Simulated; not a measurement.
# Ga15SnLi16, a composed functional: a self-consistent calculation at fixed positions

Program: an electronic-structure code (development build), plane waves with its own PAW datasets. The cell is a crystal's, with a point defect. It was generated, and needn't be a real material.

## Input

Lengths are in Å, energies in eV and positions fractional. Keys for the starting density, mixing and convergence are left out.

```yaml
crystal:
  lattice:
    - [2.520955, -2.56839, 5.269492]
    - [-0.0056, -7.615596, -2.587159]
    - [10.445751, 2.614499, -2.792657]
  atoms:
    - { symbol: Ga, position: [0.98809, 0.988629, 0.010388] }
    - { symbol: Ga, position: [0.021475, 0.734697, 0.250004] }
    - { symbol: Ga, position: [0.000542, 0.501259, 0.504511] }
    - { symbol: Ga, position: [0.001508, 0.27267, 0.74611] }
    - { symbol: Ga, position: [0.493682, 0.379843, 0.628892] }
    - { symbol: Ga, position: [0.511074, 0.127537, 0.879482] }
    - { symbol: Ga, position: [0.493127, 0.868768, 0.12184] }
    - { symbol: Ga, position: [0.488599, 0.620319, 0.377541] }
    - { symbol: Ga, position: [0.750946, 0.184847, 0.303066] }
    - { symbol: Sn, position: [0.762987, 0.955132, 0.564099] }
    - { symbol: Ga, position: [0.746123, 0.684076, 0.817102] }
    - { symbol: Ga, position: [0.718568, 0.434377, 0.061697] }
    - { symbol: Ga, position: [0.24994, 0.577209, 0.94138] }
    - { symbol: Ga, position: [0.240299, 0.317796, 0.18529] }
    - { symbol: Ga, position: [0.240724, 0.064689, 0.439522] }
    - { symbol: Ga, position: [0.241352, 0.794201, 0.688054] }
    - { symbol: Li, position: [0.219777, 0.794296, 0.066031] }
    - { symbol: Li, position: [0.185396, 0.554892, 0.33876] }
    - { symbol: Li, position: [0.181802, 0.29178, 0.57428] }
    - { symbol: Li, position: [0.185237, 0.04656, 0.837494] }
    - { symbol: Li, position: [0.68399, 0.167478, 0.708938] }
    - { symbol: Li, position: [0.681478, 0.924383, 0.933397] }
    - { symbol: Li, position: [0.688799, 0.654997, 0.205207] }
    - { symbol: Li, position: [0.669061, 0.444405, 0.454156] }
    - { symbol: Li, position: [0.935177, 0.986503, 0.395372] }
    - { symbol: Li, position: [0.943169, 0.734565, 0.636282] }
    - { symbol: Li, position: [0.942719, 0.49228, 0.87602] }
    - { symbol: Li, position: [0.94611, 0.229499, 0.141904] }
    - { symbol: Li, position: [0.453974, 0.359452, 0.010296] }
    - { symbol: Li, position: [0.421576, 0.106251, 0.260546] }
    - { symbol: Li, position: [0.435393, 0.871735, 0.511925] }
    - { symbol: Li, position: [0.443243, 0.608388, 0.763211] }
kpoints:
  mp_grid: { grid: [3, 3, 2], shift: [0.0, 0.5, 0.5] }
magnetization:
  spin_polarized: false
scf:
  occupations: { method: fermi_dirac, width: 0.056 }
  lower_state_search: "off"
hamiltonian:
  pseudopotentials: { kind: paw }
  xc:
    exchange: { pbe: { weight: 1.0, kappa: 0.871, mu: 0.1046 } }
    correlation: { pbe: { weight: 1.0, beta: 0.0583 } }
basis:
  ecutwfc: 420
```

## Result

- Free energy: -65092.5194 eV per cell, -2034.1412 eV per atom (its zero depends on the PAW datasets)
- Energy extrapolated to zero smearing: -65092.4498 eV per cell
- Valence electrons: 257
- k-points at the start of the run: 9
- Spin: not polarised

Electrons near each atom are the smooth valence density's integral over a sphere (radii in Å: Ga 1.40, Sn 1.40, Li 1.40). The spheres may overlap, only waves up to 11 Å⁻¹ are summed, and the values aren't ionic charges.

| Atom | Electrons |
|---|---|
| Ga 1 | 11.86 |
| Ga 2 | 11.83 |
| Ga 3 | 11.89 |
| Ga 4 | 11.89 |
| Ga 5 | 11.86 |
| Ga 6 | 11.93 |
| Ga 7 | 11.88 |
| Ga 8 | 11.94 |
| Ga 9 | 11.83 |
| Sn 10 | 12.39 |
| Ga 11 | 11.93 |
| Ga 12 | 11.90 |
| Ga 13 | 11.89 |
| Ga 14 | 11.87 |
| Ga 15 | 11.91 |
| Ga 16 | 11.87 |
| Li 17 | 3.68 |
| Li 18 | 3.53 |
| Li 19 | 3.42 |
| Li 20 | 2.98 |
| Li 21 | 3.51 |
| Li 22 | 3.49 |
| Li 23 | 3.15 |
| Li 24 | 3.31 |
| Li 25 | 3.50 |
| Li 26 | 3.50 |
| Li 27 | 3.44 |
| Li 28 | 3.35 |
| Li 29 | 3.59 |
| Li 30 | 3.17 |
| Li 31 | 3.29 |
| Li 32 | 3.44 |

Long-wave Fourier components of the smooth valence density, as its integral over the cell times exp(-iG·r), in electrons:

| h k l | d, Å | Re | Im |
|---|---|---|---|
| 0 0 1 | 10.969 | 0.54 | 0.56 |
| 0 1 0 | 7.897 | -4.15 | 1.70 |
| 0 1 -1 | 6.927 | 1.17 | 3.82 |
| 1 0 0 | 6.315 | -0.20 | -2.15 |
| 0 1 1 | 5.992 | -0.13 | -0.15 |
| 1 0 1 | 5.691 | -8.27 | 2.44 |
| 0 0 2 | 5.485 | 1.45 | -2.96 |
| 1 0 -1 | 5.278 | -2.04 | 2.21 |
| 1 1 0 | 5.268 | 7.07 | 4.44 |
| 0 1 -2 | 4.864 | 7.22 | 1.80 |
| 1 1 -1 | 4.803 | 3.42 | 3.41 |
| 1 1 1 | 4.696 | -0.67 | -2.50 |
| 1 -1 0 | 4.653 | -3.24 | 2.35 |
| 1 -1 1 | 4.541 | -1.04 | -2.58 |

This state isn't known to be the ground state.
